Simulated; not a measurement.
# RbNbO3, r2SCAN +U with spin-orbit coupling: a self-consistent calculation at fixed positions

Program: an electronic-structure code (development build), plane waves with its own PAW datasets. The cell is strained, with displaced atoms. It was generated, and needn't be a real material.

## Input

Lengths are in Å, energies in eV and positions fractional. Keys for the starting density, mixing and convergence are left out.

```yaml
crystal:
  lattice:
    - [-4.021123, -0.03756, 0.031183]
    - [-0.050299, -2.920778, 2.935158]
    - [0.004489, 2.935988, 2.95026]
  atoms:
    - { symbol: Rb, position: [0.011028, 0.009303, 0.00439] }
    - { symbol: Nb, position: [0.508123, 0.52087, 0.511131], spin: 1, spin_axis: [0.00108, 0.70539, 0.70882] }
    - { symbol: O, position: [0.995644, 0.453489, 0.45168] }
    - { symbol: O, position: [0.503444, 0.965564, 0.482416] }
    - { symbol: O, position: [0.490168, 0.490115, 0.981048] }
kpoints:
  mp_grid: { grid: [5, 4, 4], shift: [0.0, 0.0, 0.5] }
magnetization:
  noncollinear: true
  spin_orbit: true
scf:
  occupations: { method: methfessel_paxton, width: 0.2614 }
hamiltonian:
  pseudopotentials: { kind: paw_fr }
  xc: r2scan
  hubbard:
    projectors: all-electron-ortho-atomic
    sites: [{ species: Nb, l: d, u_eff: 3.58 }]
basis:
  ecutwfc: 500
```

## Result

- Free energy: -9539.6197 eV per cell, -1907.9239 eV per atom (its zero depends on the PAW datasets)
- Energy extrapolated to zero smearing: -9539.6197 eV per cell
- Valence electrons: 40
- k-points at the start of the run: 80
- Spin: spinor wavefunctions, with every site's spin moment under 0.01 μB

Electrons near each atom are the smooth valence density's integral over a sphere (radii in Å: Rb 1.40, Nb 1.40, O 0.95). The spheres may overlap, only waves up to 11 Å⁻¹ are summed, and the values aren't ionic charges.

| Atom | Electrons |
|---|---|
| Rb 1 | 7.57 |
| Nb 2 | 11.68 |
| O 3 | 5.77 |
| O 4 | 5.79 |
| O 5 | 5.74 |

Eigenvalues of the Hubbard occupation matrices (spin and orbital together):

- Nb 2 4d: 0.26 0.26 0.27 0.27 0.28 0.28 0.34 0.34 0.34 0.34

Long-wave Fourier components of the smooth valence density, as the integral over the cell of the density times exp(-iG·r), in electrons:

| h k l | d, Å | Re | Im |
|---|---|---|---|
| 0 0 1 | 4.162 | -7.76 | -1.06 |
| 0 1 0 | 4.140 | -7.88 | 0.11 |
| 1 0 0 | 4.020 | -7.90 | -0.02 |
| 0 1 1 | 2.942 | 5.39 | -1.44 |
| 0 1 -1 | 2.928 | 5.94 | -0.80 |
| 1 1 0 | 2.920 | 6.04 | -3.45 |
| 1 0 -1 | 2.895 | 5.92 | 0.86 |
| 1 0 1 | 2.888 | 6.02 | -3.04 |
| 1 -1 0 | 2.850 | 5.93 | 2.68 |
| 1 1 1 | 2.392 | 8.39 | 5.15 |
| 1 1 -1 | 2.388 | 9.25 | 0.70 |
| 1 -1 -1 | 2.357 | 8.32 | -4.47 |
| 1 -1 1 | 2.346 | 8.98 | -0.05 |
| 0 0 2 | 2.081 | 15.0 | 2.69 |

This state isn't known to be the ground state.
